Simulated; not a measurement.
# RbAgCs2Br6, PBE: a self-consistent calculation at fixed positions

Program: an electronic-structure code (development build), plane waves with its own PAW datasets. The cell is a known structure type with other elements put in, at an estimated volume. It was generated, and needn't be a real material.

## Input

Lengths are in Å, energies in eV and positions fractional. Keys for the starting density, mixing and convergence are left out.

```yaml
crystal:
  lattice:
    - [0.0, 5.766183, 5.766183]
    - [5.766183, 0.0, 5.766183]
    - [5.766183, 5.766183, 0.0]
  atoms:
    - { symbol: Rb, position: [0.0, 0.0, 0.0] }
    - { symbol: Ag, position: [0.5, 0.5, 0.5] }
    - { symbol: Cs, position: [0.25, 0.25, 0.25] }
    - { symbol: Cs, position: [0.75, 0.75, 0.75] }
    - { symbol: Br, position: [0.25055, 0.74945, 0.25055] }
    - { symbol: Br, position: [0.25055, 0.74945, 0.74945] }
    - { symbol: Br, position: [0.74945, 0.25055, 0.74945] }
    - { symbol: Br, position: [0.74945, 0.25055, 0.25055] }
    - { symbol: Br, position: [0.25055, 0.25055, 0.74945] }
    - { symbol: Br, position: [0.74945, 0.74945, 0.25055] }
kpoints:
  mp_grid: { grid: [3, 3, 3], shift: [0.0, 0.0, 0.0] }
magnetization:
  spin_polarized: false
scf:
  occupations: { method: fermi_dirac, width: 0.0417 }
  lower_state_search: "off"
hamiltonian:
  pseudopotentials: { kind: paw }
  xc: pbe
basis:
  ecutwfc: 420
```

## Result

- Free energy: -38908.0935 eV per cell, -3890.8093 eV per atom (its zero depends on the PAW datasets)
- Energy extrapolated to zero smearing: -38908.0849 eV per cell
- Valence electrons: 88
- k-points at the start of the run: 4
- Spin: not polarised

Electrons near each atom are the smooth valence density's integral over a sphere (radii in Å: Rb 1.40, Ag 1.40, Cs 1.40, Br 1.40). The spheres may overlap, only waves up to 11 Å⁻¹ are summed, and the values aren't ionic charges.

| Atom | Electrons |
|---|---|
| Rb 1 | 7.62 |
| Ag 2 | 17.72 |
| Cs 3 | 6.67 |
| Cs 4 | 6.67 |
| Br 5 | 6.01 |
| Br 6 | 6.01 |
| Br 7 | 6.01 |
| Br 8 | 6.01 |
| Br 9 | 6.01 |
| Br 10 | 6.01 |

Long-wave Fourier components of the smooth valence density, as its integral over the cell times exp(-iG·r), in electrons:

| h k l | d, Å | Re | Im |
|---|---|---|---|
| 0 0 1 | 6.658 | -9.93 | 0.00 |
| 0 1 0 | 6.658 | -9.93 | 0.00 |
| 1 0 0 | 6.658 | -9.93 | 0.00 |
| 1 1 1 | 6.658 | -9.93 | 0.00 |
| 0 1 1 | 5.766 | 22.1 | 0.00 |
| 1 0 1 | 5.766 | 22.1 | 0.00 |
| 1 1 0 | 5.766 | 22.1 | 0.00 |
| 0 1 -1 | 4.077 | 21.2 | 0.00 |
| 1 0 -1 | 4.077 | 21.2 | 0.00 |
| 1 1 2 | 4.077 | 21.2 | 0.00 |
| 1 2 1 | 4.077 | 21.2 | 0.00 |
| 1 -1 0 | 4.077 | 21.2 | 0.00 |
| 2 1 1 | 4.077 | 21.2 | 0.00 |
| 0 1 2 | 3.477 | -8.83 | 0.00 |

This state isn't known to be the ground state.
